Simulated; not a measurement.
# Ce4, PBE: a self-consistent calculation at fixed positions

Program: an electronic-structure code (development build), plane waves with its own PAW datasets. The cell is a known structure type with other elements put in, then strained and with its atoms displaced. It was generated, and needn't be a real material.

## Input

Lengths are in Å, energies in eV and positions fractional. Keys for the starting density, mixing and convergence are left out.

```yaml
crystal:
  lattice:
    - [1.824788, 3.18725, -0.067247]
    - [-1.862229, 3.208867, -0.059025]
    - [-0.026422, -0.234271, 11.837208]
  atoms:
    - { symbol: Ce, position: [0.076074, 0.928071, 0.01807] }
    - { symbol: Ce, position: [0.954606, 0.014671, 0.510659] }
    - { symbol: Ce, position: [0.3687, 0.301126, 0.285452] }
    - { symbol: Ce, position: [0.762522, 0.639407, 0.735191] }
kpoints:
  mp_grid: { grid: [6, 6, 2], shift: [0.5, 0.5, 0.5] }
magnetization:
  spin_polarized: false
scf:
  occupations: { method: fermi_dirac }
  lower_state_search: "off"
hamiltonian:
  pseudopotentials: { kind: paw }
  xc: pbe
basis:
  ecutwfc: 420
```

## Result

- Free energy: -26301.6294 eV per cell, -6575.4074 eV per atom (its zero depends on the PAW datasets)
- Energy extrapolated to zero smearing: -26301.2374 eV per cell
- Valence electrons: 48
- k-points at the start of the run: 36
- Spin: not polarised

Electrons near each atom are the smooth valence density's integral over a sphere (radii in Å: Ce 1.40). The spheres may overlap, only waves up to 11 Å⁻¹ are summed, and the values aren't ionic charges.

| Atom | Electrons |
|---|---|
| Ce 1 | 9.31 |
| Ce 2 | 9.46 |
| Ce 3 | 9.39 |
| Ce 4 | 9.38 |

Long-wave Fourier components of the smooth valence density, as its integral over the cell times exp(-iG·r), in electrons:

| h k l | d, Å | Re | Im |
|---|---|---|---|
| 0 0 1 | 11.830 | -3.59 | -0.29 |
| 0 0 2 | 5.915 | 0.75 | -1.05 |
| 0 0 3 | 3.943 | 5.74 | -2.08 |
| 0 1 0 | 3.210 | 4.75 | 0.79 |
| 1 1 0 | 3.196 | 3.43 | 2.35 |
| 1 0 0 | 3.177 | 6.19 | 0.46 |
| 1 1 -1 | 3.117 | -5.89 | 0.13 |
| 0 1 -1 | 3.111 | 7.96 | 4.93 |
| 1 0 -1 | 3.087 | 8.72 | -6.53 |
| 0 1 1 | 3.086 | -7.63 | 1.41 |
| 1 1 1 | 3.055 | 7.50 | -3.49 |
| 1 0 1 | 3.050 | -7.97 | 0.15 |
| 0 0 4 | 2.958 | 15.0 | -4.89 |
| 1 1 -2 | 2.860 | 15.1 | 1.47 |

This state isn't known to be the ground state.
